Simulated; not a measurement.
# Th2Se6Mn2, a composed functional: a self-consistent calculation at fixed positions

Program: an electronic-structure code (development build), plane waves with its own PAW datasets. The cell is disordered. It was generated, and needn't be a real material.

## Input

Lengths are in Å, energies in eV and positions fractional. Keys for the starting density, mixing and convergence are left out.

```yaml
crystal:
  lattice:
    - [7.208752, 0.47754, -1.179749]
    - [-0.18664, 6.002969, 0.143234]
    - [-0.322846, 0.651286, 5.648889]
  atoms:
    - { symbol: Th, position: [0.27449, 0.120254, 0.756539] }
    - { symbol: Th, position: [0.7853, 0.166619, 0.635975] }
    - { symbol: Se, position: [0.492654, 0.53421, 0.653871] }
    - { symbol: Se, position: [0.314936, 0.304338, 0.239642] }
    - { symbol: Mn, position: [0.461406, 0.667291, 0.064975] }
    - { symbol: Mn, position: [0.847458, 0.639889, 0.878394] }
    - { symbol: Se, position: [0.138175, 0.639938, 0.641684] }
    - { symbol: Se, position: [0.117199, 0.82067, 0.191792] }
    - { symbol: Se, position: [0.463342, 0.911264, 0.400309] }
    - { symbol: Se, position: [0.669039, 0.297068, 0.084052] }
kpoints:
  mp_grid: { grid: [3, 3, 3], shift: [0.5, 0.5, 0.5] }
magnetization:
  spin_polarized: false
scf:
  occupations: { method: fermi_dirac, width: 0.015 }
  lower_state_search: "off"
hamiltonian:
  pseudopotentials: { kind: paw }
  xc: { exchange: { rpw86: 0.33, b88: 0.67 }, correlation: lyp }
basis:
  ecutwfc: 420
```

## Result

- Free energy: -67308.3640 eV per cell, -6730.8364 eV per atom (its zero depends on the PAW datasets)
- Energy extrapolated to zero smearing: -67308.3589 eV per cell
- Valence electrons: 150
- k-points at the start of the run: 14
- Spin: not polarised

Electrons near each atom are the smooth valence density's integral over a sphere (radii in Å: Th 1.40, Se 1.40, Mn 1.40). The spheres may overlap, only waves up to 11 Å⁻¹ are summed, and the values aren't ionic charges.

| Atom | Electrons |
|---|---|
| Th 1 | 8.56 |
| Th 2 | 8.53 |
| Se 3 | 15.24 |
| Se 4 | 15.12 |
| Mn 5 | 14.30 |
| Mn 6 | 14.09 |
| Se 7 | 15.04 |
| Se 8 | 14.97 |
| Se 9 | 15.23 |
| Se 10 | 15.12 |

Long-wave Fourier components of the smooth valence density, as its integral over the cell times exp(-iG·r), in electrons:

| h k l | d, Å | Re | Im |
|---|---|---|---|
| 1 0 0 | 7.146 | -26.5 | -18.0 |
| 0 1 0 | 5.937 | -18.5 | 16.2 |
| 0 0 1 | 5.508 | 6.76 | -1.72 |
| 1 0 -1 | 4.901 | 18.1 | 2.45 |
| 1 1 0 | 4.712 | 19.0 | 6.14 |
| 1 -1 0 | 4.434 | -7.15 | -16.6 |
| 0 1 1 | 4.377 | -18.5 | -18.7 |
| 1 0 1 | 3.970 | -11.0 | 26.7 |
| 1 -1 -1 | 3.960 | 13.3 | -21.1 |
| 0 1 -1 | 3.767 | -2.75 | 17.0 |
| 1 1 -1 | 3.622 | 7.52 | -1.98 |
| 2 0 0 | 3.573 | 3.91 | 0.93 |
| 1 1 1 | 3.541 | 8.69 | -6.98 |
| 2 0 -1 | 3.343 | -5.93 | 3.55 |

This state isn't known to be the ground state.
